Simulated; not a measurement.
# W2Ba4Co2O12, PBE +U: a self-consistent calculation at fixed positions

Program: an electronic-structure code (development build), plane waves with its own PAW datasets. The cell is a known structure type with other elements put in, at an estimated volume. It was generated, and needn't be a real material.

## Input

Lengths are in Å, energies in eV and positions fractional. Keys for the starting density, mixing and convergence are left out.

```yaml
crystal:
  lattice:
    - [0.0, 8.08829826, 8.08829826]
    - [4.04414913, 0.0, 4.04414913]
    - [4.04414913, 4.04414913, 0.0]
  atoms:
    - { symbol: W, position: [0.0, 0.0, 0.0], spin: 1.0 }
    - { symbol: W, position: [0.5, 0.0, 0.0], spin: -1.0 }
    - { symbol: Ba, position: [0.125, 0.25, 0.25] }
    - { symbol: Ba, position: [0.625, 0.25, 0.25] }
    - { symbol: Ba, position: [0.375, 0.75, 0.75] }
    - { symbol: Ba, position: [0.875, 0.75, 0.75] }
    - { symbol: Co, position: [0.25, 0.5, 0.5], spin: 3.0 }
    - { symbol: Co, position: [0.75, 0.5, 0.5], spin: -3.0 }
    - { symbol: O, position: [0.388, 0.224, 0.224] }
    - { symbol: O, position: [0.888, 0.224, 0.224] }
    - { symbol: O, position: [0.112, 0.776, 0.224] }
    - { symbol: O, position: [0.612, 0.776, 0.224] }
    - { symbol: O, position: [0.112, 0.776, 0.776] }
    - { symbol: O, position: [0.612, 0.776, 0.776] }
    - { symbol: O, position: [0.388, 0.224, 0.776] }
    - { symbol: O, position: [0.888, 0.224, 0.776] }
    - { symbol: O, position: [0.112, 0.224, 0.776] }
    - { symbol: O, position: [0.612, 0.224, 0.776] }
    - { symbol: O, position: [0.388, 0.776, 0.224] }
    - { symbol: O, position: [0.888, 0.776, 0.224] }
kpoints:
  mp_grid: { grid: [2, 4, 4], shift: [0.5, 0.0, 0.0] }
magnetization:
  spin_polarized: true
scf:
  occupations: { method: gaussian, width: 0.1302 }
hamiltonian:
  pseudopotentials: { kind: paw }
  xc: pbe
  hubbard:
    projectors: all-electron-ortho-atomic
    sites:
      - { species: Co, l: d, u_eff: 1.35 }
      - { species: W, l: d, u_eff: 2.9 }
basis:
  ecutwfc: 420
```

## Result

- Free energy: -61634.1894 eV per cell, -3081.7095 eV per atom (its zero depends on the PAW datasets)
- Energy extrapolated to zero smearing: -61634.1894 eV per cell
- Valence electrons: 174
- k-points at the start of the run: 16 (the crystal's symmetry wasn't imposed)
- Spin: collinear
- Total spin moment of the cell: about 0.0 μB

Electrons near each atom are the smooth valence density's integral over a sphere (radii in Å: W 1.40, Ba 1.40, Co 1.39, O 0.95). The spheres may overlap, only waves up to 11 Å⁻¹ are summed, and the values aren't ionic charges. The spin moments are the program's own, from other spheres that don't overlap.

| Atom | Electrons | Spin moment, μB |
|---|---|---|
| W 1 | 14.92 | 0.00 |
| W 2 | 14.92 | 0.00 |
| Ba 3 | 7.42 | 0.00 |
| Ba 4 | 7.42 | 0.00 |
| Ba 5 | 7.42 | 0.00 |
| Ba 6 | 7.42 | 0.00 |
| Co 7 | 16.02 | 2.57 |
| Co 8 | 16.02 | -2.57 |
| O 9 | 5.83 | 0.04 |
| O 10 | 5.83 | -0.04 |
| O 11 | 5.83 | 0.04 |
| O 12 | 5.83 | -0.04 |
| O 13 | 5.83 | 0.04 |
| O 14 | 5.83 | -0.04 |
| O 15 | 5.83 | 0.04 |
| O 16 | 5.83 | -0.04 |
| O 17 | 5.83 | 0.04 |
| O 18 | 5.83 | -0.04 |
| O 19 | 5.83 | 0.04 |
| O 20 | 5.83 | -0.04 |

Long-wave Fourier components of the smooth valence density, as its integral over the cell times exp(-iG·r), in electrons:

| h k l | d, Å | Re | Im |
|---|---|---|---|
| 0 0 1 | 4.670 | 1.71 | 0.00 |
| 0 1 0 | 4.670 | 1.71 | 0.00 |
| 2 0 0 | 4.670 | 1.71 | 0.00 |
| 2 1 1 | 4.670 | 1.67 | 0.00 |
| 0 1 1 | 4.044 | 47.3 | 0.00 |
| 2 0 1 | 4.044 | 47.3 | 0.00 |
| 2 1 0 | 4.044 | 47.3 | 0.00 |
| 0 1 -1 | 2.860 | 34.5 | 0.00 |
| 2 0 -1 | 2.860 | 34.5 | 0.00 |
| 2 1 2 | 2.860 | 34.6 | 0.00 |
| 2 2 1 | 2.860 | 34.6 | 0.00 |
| 2 -1 0 | 2.860 | 34.5 | 0.00 |
| 4 1 1 | 2.860 | 34.6 | 0.00 |
| 0 1 2 | 2.439 | -13.4 | 0.00 |

This state isn't known to be the ground state.
